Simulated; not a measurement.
# SEr, r2SCAN: a self-consistent calculation at fixed positions

Program: an electronic-structure code (development build), plane waves with its own PAW datasets. The cell is a known structure type with other elements put in, at an estimated volume. It was generated, and needn't be a real material.

## Input

Lengths are in Å, energies in eV and positions fractional. Keys for the starting density, mixing and convergence are left out.

```yaml
crystal:
  lattice:
    - [0.0, 2.740009, 2.740009]
    - [2.740009, 0.0, 2.740009]
    - [2.740009, 2.740009, 0.0]
  atoms:
    - { symbol: S, position: [0.5, 0.5, 0.5] }
    - { symbol: Er, position: [0.0, 0.0, 0.0] }
kpoints:
  mp_grid: { grid: [6, 6, 6], shift: [0.0, 0.0, 0.0] }
magnetization:
  spin_polarized: false
scf:
  occupations: { method: gaussian, width: 0.0121 }
  lower_state_search: standard
hamiltonian:
  pseudopotentials: { kind: paw }
  xc: r2scan
basis:
  ecutwfc: 500
```

## Result

- Free energy: -13007.1817 eV per cell, -6503.5909 eV per atom (its zero depends on the PAW datasets)
- Energy extrapolated to zero smearing: -13007.1796 eV per cell
- Valence electrons: 28
- k-points at the start of the run: 112 (the crystal's symmetry wasn't imposed)
- Spin: not polarised

Electrons near each atom are the smooth valence density's integral over a sphere (radii in Å: S 1.32, Er 1.40). The spheres may overlap, only waves up to 11 Å⁻¹ are summed, and the values aren't ionic charges.

| Atom | Electrons |
|---|---|
| S 1 | 5.56 |
| Er 2 | 20.10 |

Long-wave Fourier components of the smooth valence density, as its integral over the cell times exp(-iG·r), in electrons:

| h k l | d, Å | Re | Im |
|---|---|---|---|
| 0 0 1 | 3.164 | 12.1 | 0.00 |
| 0 1 0 | 3.164 | 12.1 | 0.00 |
| 1 0 0 | 3.164 | 12.1 | 0.00 |
| 1 1 1 | 3.164 | 12.1 | 0.00 |
| 0 1 1 | 2.740 | 16.0 | 0.00 |
| 1 0 1 | 2.740 | 16.0 | 0.00 |
| 1 1 0 | 2.740 | 16.0 | 0.00 |
| 0 1 -1 | 1.938 | 10.6 | 0.00 |
| 1 0 -1 | 1.938 | 10.6 | 0.00 |
| 1 1 2 | 1.938 | 10.6 | 0.00 |
| 1 2 1 | 1.938 | 10.6 | 0.00 |
| 1 -1 0 | 1.938 | 10.6 | 0.00 |
| 2 1 1 | 1.938 | 10.6 | 0.00 |
| 0 1 2 | 1.652 | 7.82 | 0.00 |

This state isn't known to be the ground state.
